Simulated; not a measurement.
# O4Na2Mn2, PBEsol with spin-orbit coupling: a self-consistent calculation at fixed positions

Program: an electronic-structure code (development build), plane waves with its own PAW datasets. The cell is strained, with displaced atoms. It was generated, and needn't be a real material.

## Input

Lengths are in Å, energies in eV and positions fractional. Keys for the starting density, mixing and convergence are left out.

```yaml
crystal:
  lattice:
    - [2.916632, -0.003144, -0.01562]
    - [-0.006971, 6.133705, 0.044086]
    - [-0.026143, 0.033284, 4.785134]
  atoms:
    - { symbol: O, position: [0.228519, 0.169031, 0.73244] }
    - { symbol: O, position: [0.761261, 0.824375, 0.257367] }
    - { symbol: Na, position: [0.234439, 0.127183, 0.251072] }
    - { symbol: Na, position: [0.731894, 0.874001, 0.75089] }
    - { symbol: O, position: [0.22896, 0.573199, 0.767585] }
    - { symbol: O, position: [0.755396, 0.414414, 0.259158] }
    - { symbol: Mn, position: [0.241134, 0.628787, 0.235565], spin: 4.5, spin_axis: [-0.00546, 0.00696, 0.99996] }
    - { symbol: Mn, position: [0.744949, 0.362344, 0.764325], spin: -4.5, spin_axis: [-0.00546, 0.00696, 0.99996] }
kpoints:
  mp_grid: { grid: [6, 3, 4], shift: [0.5, 0.5, 0.5] }
magnetization:
  noncollinear: true
  spin_orbit: true
scf:
  occupations: { method: fermi_dirac }
hamiltonian:
  pseudopotentials: { kind: paw_fr }
  xc: pbesol
basis:
  ecutwfc: 420
```

## Result

- Free energy: -12936.1971 eV per cell, -1617.0246 eV per atom (its zero depends on the PAW datasets)
- Energy extrapolated to zero smearing: -12936.1942 eV per cell
- Valence electrons: 72
- k-points at the start of the run: 72
- Spin: spinor wavefunctions
- Total spin moment of the cell: about (0.0, 0.0, 0.0) μB

Electrons near each atom are the smooth valence density's integral over a sphere (radii in Å: O 0.95, Na 1.40, Mn 1.40). The spheres may overlap, only waves up to 11 Å⁻¹ are summed, and the values aren't ionic charges. The spin moments are the program's own, under a smooth weight round each atom that overlaps its neighbours', so an atom can show some of a neighbour's spin and they needn't add up to the total.

| Atom | Electrons | Spin moment (x, y, z), μB |
|---|---|---|
| O 1 | 5.72 | 0.00, 0.02, -0.47 |
| O 2 | 5.71 | 0.00, -0.02, 0.46 |
| Na 3 | 8.59 | 0.00, 0.00, -0.01 |
| Na 4 | 8.55 | 0.00, 0.00, 0.01 |
| O 5 | 5.68 | 0.00, 0.01, -0.19 |
| O 6 | 5.67 | 0.00, -0.01, 0.17 |
| Mn 7 | 15.13 | 0.02, -0.14, 3.31 |
| Mn 8 | 15.18 | -0.02, 0.14, -3.30 |

Long-wave Fourier components of the smooth valence density, as the integral over the cell of the density times exp(-iG·r), in electrons:

| h k l | d, Å | Re | Im |
|---|---|---|---|
| 0 1 0 | 6.133 | -11.2 | -0.82 |
| 0 0 1 | 4.785 | 1.68 | -0.06 |
| 0 1 1 | 3.799 | 8.76 | 1.23 |
| 0 1 -1 | 3.747 | -12.7 | 0.19 |
| 0 2 0 | 3.067 | -2.64 | 0.05 |
| 1 0 0 | 2.917 | 1.81 | 0.07 |
| 1 -1 0 | 2.636 | -2.18 | 0.79 |
| 1 1 0 | 2.632 | 1.30 | 0.00 |
| 0 2 1 | 2.599 | -17.2 | -0.40 |
| 0 2 -1 | 2.565 | 17.8 | -0.13 |
| 1 0 -1 | 2.502 | 14.8 | 1.13 |
| 1 0 1 | 2.478 | -14.8 | -1.79 |
| 0 0 2 | 2.392 | -43.9 | 0.91 |
| 1 -1 -1 | 2.324 | -1.60 | 1.39 |

This state isn't known to be the ground state.
